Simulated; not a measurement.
# CH4, r2SCAN: a self-consistent calculation at fixed positions

Program: an electronic-structure code (development build), plane waves with its own PAW datasets. The system is an isolated atom, molecule or cluster in a periodic box.

## Input

Lengths are in Å, energies in eV and positions fractional. Keys for the starting density, mixing and convergence are left out.

```yaml
crystal:
  lattice:
    - [9.726214, 0.0, 0.0]
    - [0.0, 9.923452, 0.0]
    - [0.0, 0.0, 10.214782]
  atoms:
    - { symbol: C, position: [0.496068204, 0.506284521, 0.513309817], spin: 1.0 }
    - { symbol: H, position: [0.574539698, 0.490055867, 0.577914939] }
    - { symbol: H, position: [0.52885012, 0.518758051, 0.422085061] }
    - { symbol: H, position: [0.437000463, 0.590369544, 0.545724112] }
    - { symbol: H, position: [0.425460302, 0.409630456, 0.515970445] }
kpoints:
  mp_grid: { grid: [1, 1, 1], shift: [0.0, 0.0, 0.0] }
magnetization:
  spin_polarized: true
scf:
  occupations: { method: fermi_dirac, width: 0.0611 }
hamiltonian:
  pseudopotentials: { kind: paw }
  xc: r2scan
basis:
  ecutwfc: 500
total_charge: -1
```

## Result

- Free energy: -317.7858 eV per cell, -63.5572 eV per atom (its zero depends on the PAW datasets)
- Energy extrapolated to zero smearing: -317.7705 eV per cell
- Valence electrons: 9
- k-points at the start of the run: 1
- Spin: collinear, with every site's spin moment under 0.01 μB

Electrons near each atom are the smooth valence density's integral over a sphere (radii in Å: C 1.06, H 0.66). The spheres may overlap, only waves up to 11 Å⁻¹ are summed, and the values aren't ionic charges.

| Atom | Electrons |
|---|---|
| C 1 | 4.73 |
| H 2 | 0.97 |
| H 3 | 1.01 |
| H 4 | 0.91 |
| H 5 | 0.78 |

Long-wave Fourier components of the smooth valence density, as its integral over the cell times exp(-iG·r), in electrons:

| h k l | d, Å | Re | Im |
|---|---|---|---|
| 0 0 1 | 10.215 | -7.37 | 0.69 |
| 0 1 0 | 9.924 | -7.31 | 0.20 |
| 1 0 0 | 9.726 | -7.32 | -0.29 |
| 0 1 1 | 7.118 | 6.76 | -0.77 |
| 0 1 -1 | 7.118 | 6.81 | 0.44 |
| 1 0 1 | 7.044 | 6.82 | -0.26 |
| 1 0 -1 | 7.044 | 6.76 | 0.92 |
| 1 1 0 | 6.946 | 6.73 | -0.04 |
| 1 -1 0 | 6.946 | 6.78 | 0.38 |
| 1 1 1 | 5.744 | -6.22 | 0.54 |
| 1 1 -1 | 5.744 | -6.24 | -0.60 |
| 1 -1 1 | 5.744 | -6.32 | 0.09 |
| 1 -1 -1 | 5.744 | -6.26 | -0.87 |
| 0 0 2 | 5.107 | 5.86 | -1.18 |

This state isn't known to be the ground state.
